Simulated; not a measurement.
# GeDy2NLi6, r2SCAN: a self-consistent calculation at fixed positions

Program: an electronic-structure code (development build), plane waves with its own PAW datasets. The cell is a known structure type with other elements put in, at an estimated volume. It was generated, and needn't be a real material.

## Input

Lengths are in Å, energies in eV and positions fractional. Keys for the starting density, mixing and convergence are left out.

```yaml
crystal:
  lattice:
    - [0.0, 4.31213097, 4.31213097]
    - [4.31213097, 0.0, 4.31213097]
    - [4.31213097, 4.31213097, 0.0]
  atoms:
    - { symbol: Ge, position: [0.0, 0.0, 0.0] }
    - { symbol: Dy, position: [0.75, 0.75, 0.75], spin: 5.0 }
    - { symbol: Dy, position: [0.25, 0.25, 0.25], spin: 5.0 }
    - { symbol: "N", position: [0.5, 0.5, 0.5] }
    - { symbol: Li, position: [0.6834, 0.3166, 0.6834] }
    - { symbol: Li, position: [0.6834, 0.3166, 0.3166] }
    - { symbol: Li, position: [0.3166, 0.6834, 0.3166] }
    - { symbol: Li, position: [0.3166, 0.6834, 0.6834] }
    - { symbol: Li, position: [0.6834, 0.6834, 0.3166] }
    - { symbol: Li, position: [0.3166, 0.3166, 0.6834] }
kpoints:
  mp_grid: { grid: [4, 4, 4], shift: [0.0, 0.0, 0.0] }
magnetization:
  spin_polarized: true
scf:
  occupations: { method: fermi_dirac }
hamiltonian:
  pseudopotentials: { kind: paw }
  xc: r2scan
basis:
  ecutwfc: 500
```

## Result

- Free energy: -27152.3843 eV per cell, -2715.2384 eV per atom (its zero depends on the PAW datasets)
- Energy extrapolated to zero smearing: -27152.2070 eV per cell
- Valence electrons: 77
- k-points at the start of the run: 36 (the crystal's symmetry wasn't imposed)
- Spin: collinear
- Total spin moment of the cell: about 12.2 μB

Electrons near each atom are the smooth valence density's integral over a sphere (radii in Å: Ge 1.40, Dy 1.40, N 1.02, Li 1.40). The spheres may overlap, only waves up to 11 Å⁻¹ are summed, and the values aren't ionic charges. The spin moments are the program's own, from other spheres that don't overlap.

| Atom | Electrons | Spin moment, μB |
|---|---|---|
| Ge 1 | 12.75 | -0.09 |
| Dy 2 | 17.83 | 4.90 |
| Dy 3 | 17.83 | 4.90 |
| N 4 | 5.31 | -0.02 |
| Li 5 | 4.24 | 0.01 |
| Li 6 | 4.24 | 0.01 |
| Li 7 | 4.24 | 0.01 |
| Li 8 | 4.24 | 0.01 |
| Li 9 | 4.24 | 0.01 |
| Li 10 | 4.24 | 0.01 |

Long-wave Fourier components of the smooth valence density, as its integral over the cell times exp(-iG·r), in electrons:

| h k l | d, Å | Re | Im |
|---|---|---|---|
| 0 0 1 | 4.979 | 1.63 | 0.00 |
| 0 1 0 | 4.979 | 1.63 | 0.00 |
| 1 0 0 | 4.979 | 1.63 | 0.00 |
| 1 1 1 | 4.979 | 1.63 | 0.00 |
| 0 1 1 | 4.312 | -8.84 | 0.00 |
| 1 0 1 | 4.312 | -8.84 | 0.00 |
| 1 1 0 | 4.312 | -8.84 | 0.00 |
| 0 1 -1 | 3.049 | 37.7 | 0.00 |
| 1 0 -1 | 3.049 | 37.7 | 0.00 |
| 1 1 2 | 3.049 | 37.7 | 0.00 |
| 1 2 1 | 3.049 | 37.7 | 0.00 |
| 1 -1 0 | 3.049 | 37.7 | 0.00 |
| 2 1 1 | 3.049 | 37.7 | 0.00 |
| 0 1 2 | 2.600 | 5.91 | 0.00 |

This state isn't known to be the ground state. An open f shell has many self-consistent states, and a run often ends in a higher one.
